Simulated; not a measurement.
# Se6CdSn, a composed functional: a self-consistent calculation at fixed positions

Program: an electronic-structure code (development build), plane waves with its own PAW datasets. The cell is a known structure type with other elements put in, at an estimated volume. It was generated, and needn't be a real material.

## Input

Lengths are in Å, energies in eV and positions fractional. Keys for the starting density, mixing and convergence are left out.

```yaml
crystal:
  lattice:
    - [6.548247, 0.0, 0.0]
    - [-3.274123, 5.670953, 0.0]
    - [0.0, -3.780631, 5.88163]
  atoms:
    - { symbol: Se, position: [0.421, 0.23, 0.249] }
    - { symbol: Se, position: [0.019, 0.44, 0.249] }
    - { symbol: Se, position: [0.809, 0.828, 0.249] }
    - { symbol: Se, position: [0.579, 0.77, 0.751] }
    - { symbol: Se, position: [0.981, 0.56, 0.751] }
    - { symbol: Se, position: [0.191, 0.172, 0.751] }
    - { symbol: Cd, position: [0.5, 0.0, 0.5] }
    - { symbol: Sn, position: [0.0, 0.0, 0.0] }
kpoints:
  mp_grid: { grid: [2, 2, 2], shift: [0, 0, 0] }
magnetization:
  spin_polarized: false
scf:
  occupations: { method: fermi_dirac }
hamiltonian:
  pseudopotentials: { kind: paw }
  xc:
    exchange: hjs_pbesol
    correlation: pbesol
    exx: { coeff: 0.184, omega: 0.164 }
basis:
  ecutwfc: 420
```

## Result

The hybrid ran on the mesh above. Its free energy and density were then corrected to a 4×4×3 mesh, by adding the change that a PBEsol run showed between the two meshes.

- Free energy: -46772.1451 eV per cell, -5846.5181 eV per atom (its zero depends on the PAW datasets)
- Valence electrons: 130
- k-points at the start of the run: 4
- Spin: not polarised

Electrons near each atom are the smooth valence density's integral over a sphere (radii in Å: Se 1.40, Cd 1.40, Sn 1.40). The spheres may overlap, only waves up to 11 Å⁻¹ are summed, and the values aren't ionic charges.

| Atom | Electrons |
|---|---|
| Se 1 | 14.77 |
| Se 2 | 14.77 |
| Se 3 | 14.77 |
| Se 4 | 14.77 |
| Se 5 | 14.77 |
| Se 6 | 14.77 |
| Cd 7 | 18.49 |
| Sn 8 | 12.65 |

Long-wave Fourier components of the smooth valence density, as its integral over the cell times exp(-iG·r), in electrons:

| h k l | d, Å | Re | Im |
|---|---|---|---|
| 0 0 1 | 5.882 | -5.38 | 0.00 |
| 0 1 -1 | 5.399 | 7.34 | 0.00 |
| 1 0 0 | 5.399 | 7.35 | 0.00 |
| 1 -1 0 | 5.399 | 7.35 | 0.00 |
| 0 1 0 | 4.770 | 18.5 | 0.00 |
| 1 0 -1 | 4.770 | 18.5 | 0.00 |
| 1 -1 1 | 4.770 | 18.5 | 0.00 |
| 0 1 -2 | 3.482 | 31.7 | 0.00 |
| 1 0 1 | 3.482 | 31.7 | 0.00 |
| 1 -1 -1 | 3.482 | 31.7 | 0.00 |
| 2 -1 0 | 3.274 | -7.48 | 0.00 |
| 1 1 -1 | 3.274 | -7.48 | 0.00 |
| 1 -2 1 | 3.274 | -7.48 | 0.00 |
| 1 0 -2 | 2.996 | -15.8 | 0.00 |

This state isn't known to be the ground state.
